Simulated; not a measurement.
# CuZn, a composed functional: a self-consistent calculation at fixed positions

Program: an electronic-structure code (development build), plane waves with its own PAW datasets. The cell is a known structure type with other elements put in, at an estimated volume. It was generated, and needn't be a real material.

## Input

Lengths are in Å, energies in eV and positions fractional. Keys for the starting density, mixing and convergence are left out.

```yaml
crystal:
  lattice:
    - [2.84814696, 0.0, 0.0]
    - [0.0, 2.84814696, 0.0]
    - [0.0, 0.0, 2.84814696]
  atoms:
    - { symbol: Cu, position: [0.5, 0.5, 0.5] }
    - { symbol: Zn, position: [0.0, 0.0, 0.0] }
kpoints:
  mp_grid: { grid: [4, 4, 4], shift: [0, 0, 0] }
magnetization:
  spin_polarized: false
scf:
  occupations: { method: gaussian, width: 0.1454 }
hamiltonian:
  pseudopotentials: { kind: paw }
  xc:
    exchange: pbe
    correlation: pbe
    exx: { coeff: 0.159, omega: 0.273 }
basis:
  ecutwfc: 420
```

## Result

The hybrid ran on the mesh above. Its free energy and density were then corrected to a 6×6×6 mesh, by adding the change that a PBE run showed between the two meshes.

- Free energy: -9943.4804 eV per cell, -4971.7402 eV per atom (its zero depends on the PAW datasets)
- Valence electrons: 31
- k-points at the start of the run: 10
- Spin: not polarised

Electrons near each atom are the smooth valence density's integral over a sphere (radii in Å: Cu 1.40, Zn 1.40). The spheres may overlap, only waves up to 11 Å⁻¹ are summed, and the values aren't ionic charges.

| Atom | Electrons |
|---|---|
| Cu 1 | 18.84 |
| Zn 2 | 11.65 |

Long-wave Fourier components of the smooth valence density, as its integral over the cell times exp(-iG·r), in electrons:

| h k l | d, Å | Re | Im |
|---|---|---|---|
| 0 0 1 | 2.848 | -6.04 | 0.00 |
| 0 1 0 | 2.848 | -6.04 | 0.00 |
| 1 0 0 | 2.848 | -6.04 | 0.00 |
| 0 1 1 | 2.014 | 17.8 | 0.00 |
| 0 1 -1 | 2.014 | 17.8 | 0.00 |
| 1 0 1 | 2.014 | 17.8 | 0.00 |
| 1 0 -1 | 2.014 | 17.8 | 0.00 |
| 1 1 0 | 2.014 | 17.8 | 0.00 |
| 1 -1 0 | 2.014 | 17.8 | 0.00 |
| 1 1 1 | 1.644 | -4.19 | 0.00 |
| 1 1 -1 | 1.644 | -4.19 | 0.00 |
| 1 -1 1 | 1.644 | -4.19 | 0.00 |
| 1 -1 -1 | 1.644 | -4.19 | 0.00 |
| 0 0 2 | 1.424 | 12.7 | 0.00 |

This state isn't known to be the ground state.
